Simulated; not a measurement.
# Sb2Pb2Te2S3, PBE: a self-consistent calculation at fixed positions

Program: an electronic-structure code (development build), plane waves with its own PAW datasets. The cell is a known structure type with other elements put in, at an estimated volume. It was generated, and needn't be a real material.

## Input

Lengths are in Å, energies in eV and positions fractional. Keys for the starting density, mixing and convergence are left out.

```yaml
crystal:
  lattice:
    - [2.082411, 3.60684, 0.0]
    - [-2.082411, 3.60684, 0.0]
    - [0.0, 0.0, 16.572803]
  atoms:
    - { symbol: Sb, position: [0.0, 0.0, 0.19477] }
    - { symbol: Sb, position: [0.0, 0.0, 0.80523] }
    - { symbol: Pb, position: [0.33333, 0.33334, 0.60123] }
    - { symbol: Pb, position: [0.66667, 0.66666, 0.39877] }
    - { symbol: Te, position: [0.33333, 0.33334, 0.9106] }
    - { symbol: Te, position: [0.66667, 0.66666, 0.0894] }
    - { symbol: S, position: [0.33333, 0.33334, 0.29817] }
    - { symbol: S, position: [0.66667, 0.66666, 0.70183] }
    - { symbol: S, position: [0.0, 0.0, 0.5] }
kpoints:
  mp_grid: { grid: [5, 5, 1], shift: [0.0, 0.0, 0.5] }
magnetization:
  spin_polarized: false
scf:
  occupations: { method: fermi_dirac, width: 0.0469 }
  lower_state_search: "off"
hamiltonian:
  pseudopotentials: { kind: paw }
  xc: pbe
basis:
  ecutwfc: 420
```

## Result

- Free energy: -53450.8271 eV per cell, -5938.9808 eV per atom (its zero depends on the PAW datasets)
- Energy extrapolated to zero smearing: -53450.8271 eV per cell
- Valence electrons: 108
- k-points at the start of the run: 5
- Spin: not polarised

Electrons near each atom are the smooth valence density's integral over a sphere (radii in Å: Sb 1.40, Pb 1.40, Te 1.40, S 1.32). The spheres may overlap, only waves up to 11 Å⁻¹ are summed, and the values aren't ionic charges.

| Atom | Electrons |
|---|---|
| Sb 1 | 12.89 |
| Sb 2 | 12.89 |
| Pb 3 | 11.88 |
| Pb 4 | 11.88 |
| Te 5 | 14.05 |
| Te 6 | 14.05 |
| S 7 | 5.24 |
| S 8 | 5.24 |
| S 9 | 5.28 |

Long-wave Fourier components of the smooth valence density, as its integral over the cell times exp(-iG·r), in electrons:

| h k l | d, Å | Re | Im |
|---|---|---|---|
| 0 0 1 | 16.573 | 5.21 | 0.00 |
| 0 0 2 | 8.286 | -4.40 | 0.00 |
| 0 0 3 | 5.524 | -14.3 | 0.00 |
| 0 0 4 | 4.143 | -20.1 | 0.00 |
| 0 1 0 | 3.607 | 0.57 | 0.00 |
| 1 0 0 | 3.607 | 0.57 | 0.00 |
| 1 1 0 | 3.607 | 0.57 | 0.00 |
| 0 1 1 | 3.524 | 15.5 | 0.00 |
| 0 1 -1 | 3.524 | -10.9 | 0.00 |
| 1 0 1 | 3.524 | 15.5 | 0.00 |
| 1 0 -1 | 3.524 | -10.9 | 0.00 |
| 1 1 1 | 3.524 | -10.9 | 0.00 |
| 1 1 -1 | 3.524 | 15.5 | 0.00 |
| 0 0 5 | 3.315 | 6.58 | 0.00 |

This state isn't known to be the ground state.
